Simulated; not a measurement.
# N4Te4C4Eu2, PBE: a self-consistent calculation at fixed positions

Program: an electronic-structure code (development build), plane waves with its own PAW datasets. The cell is a known structure type with other elements put in, then strained and with its atoms displaced. It was generated, and needn't be a real material.

## Input

Lengths are in Å, energies in eV and positions fractional. Keys for the starting density, mixing and convergence are left out.

```yaml
crystal:
  lattice:
    - [5.491146, 3.711861, 0.04921]
    - [5.395221, -3.5697, -0.040329]
    - [0.242627, -0.107221, -9.008464]
  atoms:
    - { symbol: "N", position: [0.731908, 0.154242, 0.454175] }
    - { symbol: "N", position: [0.843119, 0.275821, 0.059406] }
    - { symbol: "N", position: [0.293124, 0.823543, 0.555631] }
    - { symbol: "N", position: [0.15955, 0.714575, 0.950834] }
    - { symbol: Te, position: [0.248697, 0.35476, 0.32651] }
    - { symbol: Te, position: [0.653974, 0.755467, 0.18228] }
    - { symbol: Te, position: [0.743388, 0.644257, 0.67443] }
    - { symbol: Te, position: [0.355542, 0.235381, 0.824653] }
    - { symbol: C, position: [0.519705, 0.237669, 0.390095] }
    - { symbol: C, position: [0.75673, 0.486055, 0.108108] }
    - { symbol: C, position: [0.479972, 0.755984, 0.593133] }
    - { symbol: C, position: [0.245205, 0.527657, 0.897202] }
    - { symbol: Eu, position: [0.099581, 0.900859, 0.251335] }
    - { symbol: Eu, position: [0.908397, 0.094084, 0.74731] }
kpoints:
  mp_grid: { grid: [3, 3, 2], shift: [0.5, 0.0, 0.0] }
magnetization:
  spin_polarized: false
scf:
  occupations: { method: fermi_dirac }
  lower_state_search: "off"
hamiltonian:
  pseudopotentials: { kind: paw }
  xc: pbe
basis:
  ecutwfc: 420
```

## Result

- Free energy: -47973.7295 eV per cell, -3426.6950 eV per atom (its zero depends on the PAW datasets)
- Energy extrapolated to zero smearing: -47972.7823 eV per cell
- Valence electrons: 134
- k-points at the start of the run: 10
- Spin: not polarised

Electrons near each atom are the smooth valence density's integral over a sphere (radii in Å: N 1.02, Te 1.40, C 1.06, Eu 1.40). The spheres may overlap, only waves up to 11 Å⁻¹ are summed, and the values aren't ionic charges.

| Atom | Electrons |
|---|---|
| N 1 | 4.78 |
| N 2 | 4.90 |
| N 3 | 5.24 |
| N 4 | 5.13 |
| Te 5 | 14.59 |
| Te 6 | 14.57 |
| Te 7 | 14.59 |
| Te 8 | 14.37 |
| C 9 | 4.20 |
| C 10 | 4.35 |
| C 11 | 4.85 |
| C 12 | 4.51 |
| Eu 13 | 14.64 |
| Eu 14 | 14.63 |

Long-wave Fourier components of the smooth valence density, as its integral over the cell times exp(-iG·r), in electrons:

| h k l | d, Å | Re | Im |
|---|---|---|---|
| 0 0 1 | 9.007 | -1.40 | -0.66 |
| 1 0 0 | 6.126 | 3.35 | 0.09 |
| 0 1 0 | 5.976 | 4.57 | 0.84 |
| 1 1 0 | 5.440 | -1.40 | -0.73 |
| 1 0 -1 | 5.079 | 14.3 | 0.24 |
| 0 1 1 | 5.061 | 7.36 | 0.20 |
| 1 0 1 | 5.052 | -4.94 | -1.40 |
| 0 1 -1 | 4.902 | -13.9 | -1.24 |
| 1 1 1 | 4.712 | 0.94 | 1.55 |
| 1 1 -1 | 4.603 | -2.26 | 0.14 |
| 0 0 2 | 4.503 | -38.0 | -0.23 |
| 0 1 2 | 3.658 | 23.7 | 0.34 |
| 1 -1 0 | 3.639 | 25.9 | 0.36 |
| 1 0 -2 | 3.638 | -45.4 | -0.15 |

This state isn't known to be the ground state.
